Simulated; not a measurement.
# S4Na6Au2, a composed functional: a self-consistent calculation at fixed positions

Program: an electronic-structure code (development build), plane waves with its own PAW datasets. The cell matches entry 1510251 of the Crystallography Open Database, at 0.980 times its volume per atom.

## Input

Lengths are in Å, energies in eV and positions fractional. Keys for the starting density, mixing and convergence are left out.

```yaml
crystal:
  lattice:
    - [3.786386, 2.18607, 5.520712]
    - [-3.786386, 2.18607, 5.520712]
    - [0.0, -4.37214, 5.520712]
  atoms:
    - { symbol: S, position: [0.138, 0.138, 0.138] }
    - { symbol: S, position: [0.362, 0.362, 0.362] }
    - { symbol: S, position: [0.862, 0.862, 0.862] }
    - { symbol: S, position: [0.638, 0.638, 0.638] }
    - { symbol: Na, position: [0.97, 0.53, 0.25] }
    - { symbol: Na, position: [0.25, 0.97, 0.53] }
    - { symbol: Na, position: [0.53, 0.25, 0.97] }
    - { symbol: Na, position: [0.03, 0.47, 0.75] }
    - { symbol: Na, position: [0.75, 0.03, 0.47] }
    - { symbol: Na, position: [0.47, 0.75, 0.03] }
    - { symbol: Au, position: [0.0, 0.0, 0.0] }
    - { symbol: Au, position: [0.5, 0.5, 0.5] }
kpoints:
  mp_grid: { grid: [3, 3, 3], shift: [0.5, 0.5, 0.5] }
magnetization:
  spin_polarized: false
scf:
  occupations: { method: fermi_dirac }
  lower_state_search: "off"
hamiltonian:
  pseudopotentials: { kind: paw }
  xc:
    exchange: { pbe: { weight: 1.0, kappa: 1.09, mu: 0.2775 } }
    correlation: pbe
basis:
  ecutwfc: 420
```

## Result

- Free energy: -39147.8049 eV per cell, -3262.3171 eV per atom (its zero depends on the PAW datasets)
- Energy extrapolated to zero smearing: -39147.8049 eV per cell
- Valence electrons: 116
- k-points at the start of the run: 6
- Spin: not polarised

Electrons near each atom are the smooth valence density's integral over a sphere (radii in Å: S 1.32, Na 1.40, Au 1.40). The spheres may overlap, only waves up to 11 Å⁻¹ are summed, and the values aren't ionic charges.

| Atom | Electrons |
|---|---|
| S 1 | 5.45 |
| S 2 | 5.45 |
| S 3 | 5.45 |
| S 4 | 5.45 |
| Na 5 | 8.29 |
| Na 6 | 8.29 |
| Na 7 | 8.29 |
| Na 8 | 8.29 |
| Na 9 | 8.29 |
| Na 10 | 8.29 |
| Au 11 | 18.05 |
| Au 12 | 18.05 |

Long-wave Fourier components of the smooth valence density, as its integral over the cell times exp(-iG·r), in electrons:

| h k l | d, Å | Re | Im |
|---|---|---|---|
| 0 1 1 | 5.141 | 19.0 | 0.00 |
| 1 0 1 | 5.141 | 19.0 | 0.00 |
| 1 1 0 | 5.141 | 19.0 | 0.00 |
| 0 1 -1 | 3.786 | 23.6 | 0.00 |
| 1 0 -1 | 3.786 | 23.6 | 0.00 |
| 1 -1 0 | 3.786 | 23.6 | 0.00 |
| 1 1 2 | 3.501 | 22.2 | 0.00 |
| 1 2 1 | 3.501 | 22.2 | 0.00 |
| 2 1 1 | 3.501 | 22.2 | 0.00 |
| 0 1 2 | 3.123 | 31.6 | 0.00 |
| 0 2 1 | 3.123 | -31.6 | 0.00 |
| 1 0 2 | 3.123 | -31.6 | 0.00 |
| 1 2 0 | 3.123 | 31.6 | 0.00 |
| 2 0 1 | 3.123 | 31.6 | 0.00 |

This state isn't known to be the ground state.
